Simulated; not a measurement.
# SrFeO2, PBE: a self-consistent calculation at fixed positions

Program: an electronic-structure code (development build), plane waves with its own PAW datasets. The cell is strained, with displaced atoms. It was generated, and needn't be a real material.

## Input

Lengths are in Å, energies in eV and positions fractional. Keys for the starting density, mixing and convergence are left out.

```yaml
crystal:
  lattice:
    - [3.946246, 0.009574, 0.004911]
    - [0.009574, 3.949145, 0.010347]
    - [0.004276, 0.009008, 3.425656]
  atoms:
    - { symbol: Sr, position: [0.491366, 0.505505, 0.525151] }
    - { symbol: Fe, position: [0.024133, 0.997909, 0.970219] }
    - { symbol: O, position: [0.522243, 0.919313, 0.966956] }
    - { symbol: O, position: [0.966873, 0.465583, 0.068511] }
kpoints:
  mp_grid: { grid: [5, 5, 5], shift: [0.0, 0.5, 0.5] }
magnetization:
  spin_polarized: false
scf:
  occupations: { method: fermi_dirac }
  lower_state_search: "off"
hamiltonian:
  pseudopotentials: { kind: paw }
  xc: pbe
basis:
  ecutwfc: 420
```

## Result

- Free energy: -9160.7406 eV per cell, -2290.1852 eV per atom (its zero depends on the PAW datasets)
- Energy extrapolated to zero smearing: -9160.6372 eV per cell
- Valence electrons: 38
- k-points at the start of the run: 63
- Spin: not polarised

Electrons near each atom are the smooth valence density's integral over a sphere (radii in Å: Sr 1.40, Fe 1.40, O 0.95). The spheres may overlap, only waves up to 11 Å⁻¹ are summed, and the values aren't ionic charges.

| Atom | Electrons |
|---|---|
| Sr 1 | 8.25 |
| Fe 2 | 15.93 |
| O 3 | 5.67 |
| O 4 | 5.65 |

Long-wave Fourier components of the smooth valence density, as its integral over the cell times exp(-iG·r), in electrons:

| h k l | d, Å | Re | Im |
|---|---|---|---|
| 0 1 0 | 3.949 | 6.22 | 1.77 |
| 1 0 0 | 3.946 | 6.56 | -0.52 |
| 0 0 1 | 3.426 | 15.7 | 2.09 |
| 1 1 0 | 2.798 | 7.25 | -4.78 |
| 1 -1 0 | 2.785 | 7.36 | 1.20 |
| 0 1 1 | 2.594 | 13.0 | 4.84 |
| 1 0 1 | 2.590 | 14.0 | -1.19 |
| 1 0 -1 | 2.584 | 12.9 | 1.13 |
| 0 1 -1 | 2.581 | 14.6 | -2.57 |
| 1 1 1 | 2.173 | 0.14 | -1.03 |
| 1 -1 -1 | 2.163 | 0.58 | -2.63 |
| 1 1 -1 | 2.161 | 0.34 | -6.46 |
| 1 -1 1 | 2.159 | 0.23 | 3.24 |
| 0 2 0 | 1.974 | 14.8 | 3.82 |

This state isn't known to be the ground state.
